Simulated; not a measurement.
# Bi4Pb2, a composed functional: a self-consistent calculation at fixed positions

Program: an electronic-structure code (development build), plane waves with its own PAW datasets. The cell is a known structure type with other elements put in, then strained and with its atoms displaced. It was generated, and needn't be a real material.

## Input

Lengths are in Å, energies in eV and positions fractional. Keys for the starting density, mixing and convergence are left out.

```yaml
crystal:
  lattice:
    - [4.538206, 0.093331, -0.046709]
    - [0.093331, 4.714795, 0.167969]
    - [-0.096683, 0.347678, 9.134453]
  atoms:
    - { symbol: Bi, position: [0.017109, 0.963995, 0.942318] }
    - { symbol: Bi, position: [0.494134, 0.479021, 0.010162] }
    - { symbol: Bi, position: [0.491812, 0.938112, 0.609712] }
    - { symbol: Bi, position: [0.022279, 0.419235, 0.382701] }
    - { symbol: Pb, position: [0.499279, 0.964435, 0.252622] }
    - { symbol: Pb, position: [0.027545, 0.533601, 0.705418] }
kpoints:
  mp_grid: { grid: [4, 4, 2], shift: [0.5, 0.5, 0.5] }
magnetization:
  spin_polarized: false
scf:
  occupations: { method: fermi_dirac }
  lower_state_search: "off"
hamiltonian:
  pseudopotentials: { kind: paw }
  xc: { exchange: r2scan, correlation: pbesol }
basis:
  ecutwfc: 500
```

## Result

- Free energy: -73572.4914 eV per cell, -12262.0819 eV per atom (its zero depends on the PAW datasets)
- Energy extrapolated to zero smearing: -73572.4233 eV per cell
- Valence electrons: 88
- k-points at the start of the run: 16
- Spin: not polarised

Electrons near each atom are the smooth valence density's integral over a sphere (radii in Å: Bi 1.40, Pb 1.40). The spheres may overlap, only waves up to 11 Å⁻¹ are summed, and the values aren't ionic charges.

| Atom | Electrons |
|---|---|
| Bi 1 | 12.79 |
| Bi 2 | 12.80 |
| Bi 3 | 12.79 |
| Bi 4 | 12.75 |
| Pb 5 | 11.96 |
| Pb 6 | 12.07 |

Long-wave Fourier components of the smooth valence density, as its integral over the cell times exp(-iG·r), in electrons:

| h k l | d, Å | Re | Im |
|---|---|---|---|
| 0 0 1 | 9.114 | 2.01 | 3.02 |
| 0 1 0 | 4.702 | 0.33 | 4.34 |
| 0 0 2 | 4.557 | 3.28 | 0.90 |
| 1 0 0 | 4.535 | -0.30 | -5.50 |
| 0 1 1 | 4.311 | -5.80 | -1.29 |
| 1 0 -1 | 4.098 | -4.08 | -9.22 |
| 0 1 -1 | 4.058 | 7.48 | 3.09 |
| 1 0 1 | 4.023 | -1.47 | 10.2 |
| 0 1 2 | 3.401 | 4.36 | -7.07 |
| 1 1 0 | 3.334 | -14.5 | -3.14 |
| 1 0 -2 | 3.252 | -2.20 | -19.0 |
| 1 -1 0 | 3.198 | -14.1 | 5.75 |
| 1 0 2 | 3.178 | -1.01 | 18.6 |
| 1 1 1 | 3.168 | 25.0 | 9.95 |

This state isn't known to be the ground state.
